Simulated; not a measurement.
# OBr, r2SCAN: a self-consistent calculation at fixed positions

Program: an electronic-structure code (development build), plane waves with its own PAW datasets. The system is an isolated atom, molecule or cluster in a periodic box.

## Input

Lengths are in Å, energies in eV and positions fractional. Keys for the starting density, mixing and convergence are left out.

```yaml
crystal:
  lattice:
    - [11.373069, 0.0, 0.0]
    - [0.0, 11.297681, 0.0]
    - [0.0, 0.0, 11.686485]
  atoms:
    - { symbol: O, position: [0.546270603, 0.465386089, 0.446210922], spin: 1.0 }
    - { symbol: Br, position: [0.453729397, 0.534613911, 0.553789078] }
kpoints:
  mp_grid: { grid: [1, 1, 1], shift: [0.0, 0.0, 0.0] }
magnetization:
  spin_polarized: true
scf:
  occupations: { method: gaussian, width: 0.04 }
hamiltonian:
  pseudopotentials: { kind: paw }
  xc: r2scan
basis:
  ecutwfc: 500
```

## Result

- Free energy: -3357.3631 eV per cell, -1678.6816 eV per atom (its zero depends on the PAW datasets)
- Energy extrapolated to zero smearing: -3357.3631 eV per cell
- Valence electrons: 13
- k-points at the start of the run: 1
- Spin: collinear
- Total spin moment of the cell: about 1.0 μB

Electrons near each atom are the smooth valence density's integral over a sphere (radii in Å: O 0.95, Br 1.40). The spheres may overlap, only waves up to 11 Å⁻¹ are summed, and the values aren't ionic charges. The spin moments are the program's own, from other spheres that don't overlap.

| Atom | Electrons | Spin moment, μB |
|---|---|---|
| O 1 | 5.37 | 0.65 |
| Br 2 | 6.17 | 0.07 |

Long-wave Fourier components of the smooth valence density, as its integral over the cell times exp(-iG·r), in electrons:

| h k l | d, Å | Re | Im |
|---|---|---|---|
| 0 0 1 | 11.687 | -11.8 | 0.13 |
| 1 0 0 | 11.373 | -11.9 | -0.11 |
| 0 1 0 | 11.298 | -12.1 | 0.08 |
| 1 0 1 | 8.150 | 11.9 | -0.01 |
| 1 0 -1 | 8.150 | 9.64 | 0.11 |
| 0 1 1 | 8.123 | 10.1 | -0.09 |
| 0 1 -1 | 8.123 | 11.7 | 0.01 |
| 1 1 0 | 8.015 | 11.8 | 0.01 |
| 1 -1 0 | 8.015 | 10.4 | 0.07 |
| 1 1 1 | 6.610 | -10.9 | -0.03 |
| 1 1 -1 | 6.610 | -10.4 | 0.04 |
| 1 -1 1 | 6.610 | -11.2 | 0.02 |
| 1 -1 -1 | 6.610 | -7.56 | -0.01 |
| 0 0 2 | 5.843 | 8.57 | 0.13 |

This state isn't known to be the ground state.
